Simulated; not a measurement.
# O2Rb, a composed functional: a self-consistent calculation at fixed positions

Program: an electronic-structure code (development build), plane waves with its own PAW datasets. The cell is a known structure type with other elements put in, then strained and with its atoms displaced. It was generated, and needn't be a real material.

## Input

Lengths are in Å, energies in eV and positions fractional. Keys for the starting density, mixing and convergence are left out.

```yaml
crystal:
  lattice:
    - [0.045833, 2.959181, 2.887943]
    - [2.868719, 0.066056, 2.867719]
    - [2.916902, 2.98714, 0.017874]
  atoms:
    - { symbol: O, position: [0.262866, 0.241967, 0.256137] }
    - { symbol: O, position: [0.751798, 0.743319, 0.76047] }
    - { symbol: Rb, position: [0.977621, 0.997359, 0.024722] }
kpoints:
  mp_grid: { grid: [5, 6, 5], shift: [0.5, 0.0, 0.0] }
magnetization:
  spin_polarized: false
scf:
  occupations: { method: fermi_dirac }
  lower_state_search: "off"
hamiltonian:
  pseudopotentials: { kind: paw }
  xc: { exchange: { rpw86: 0.41, b88: 0.59 }, correlation: lyp }
basis:
  ecutwfc: 420
```

## Result

- Free energy: -4424.1569 eV per cell, -1474.7190 eV per atom (its zero depends on the PAW datasets)
- Energy extrapolated to zero smearing: -4424.0240 eV per cell
- Valence electrons: 21
- k-points at the start of the run: 76
- Spin: not polarised

Electrons near each atom are the smooth valence density's integral over a sphere (radii in Å: O 0.95, Rb 1.40). The spheres may overlap, only waves up to 11 Å⁻¹ are summed, and the values aren't ionic charges.

| Atom | Electrons |
|---|---|
| O 1 | 5.28 |
| O 2 | 5.28 |
| Rb 3 | 7.62 |

Long-wave Fourier components of the smooth valence density, as the integral over the cell of the density times exp(-iG·r), in electrons:

| h k l | d, Å | Re | Im |
|---|---|---|---|
| 1 1 1 | 3.389 | 4.99 | -0.01 |
| 0 0 1 | 3.362 | 4.86 | -0.73 |
| 1 0 0 | 3.319 | 4.36 | 0.65 |
| 0 1 0 | 3.288 | 4.72 | 0.09 |
| 1 0 1 | 2.939 | -4.48 | 0.78 |
| 0 1 1 | 2.869 | -4.56 | -0.49 |
| 1 1 0 | 2.869 | -4.56 | 0.61 |
| 1 1 2 | 2.087 | 8.14 | -0.95 |
| 2 1 1 | 2.066 | 8.05 | -0.31 |
| 0 1 -1 | 2.039 | 7.87 | 0.92 |
| 1 0 -1 | 2.030 | 7.79 | 0.59 |
| 1 2 1 | 2.027 | 7.85 | 0.00 |
| 1 -1 0 | 2.020 | 7.80 | -0.32 |
| 2 1 2 | 1.787 | 1.05 | 0.01 |

This state isn't known to be the ground state.
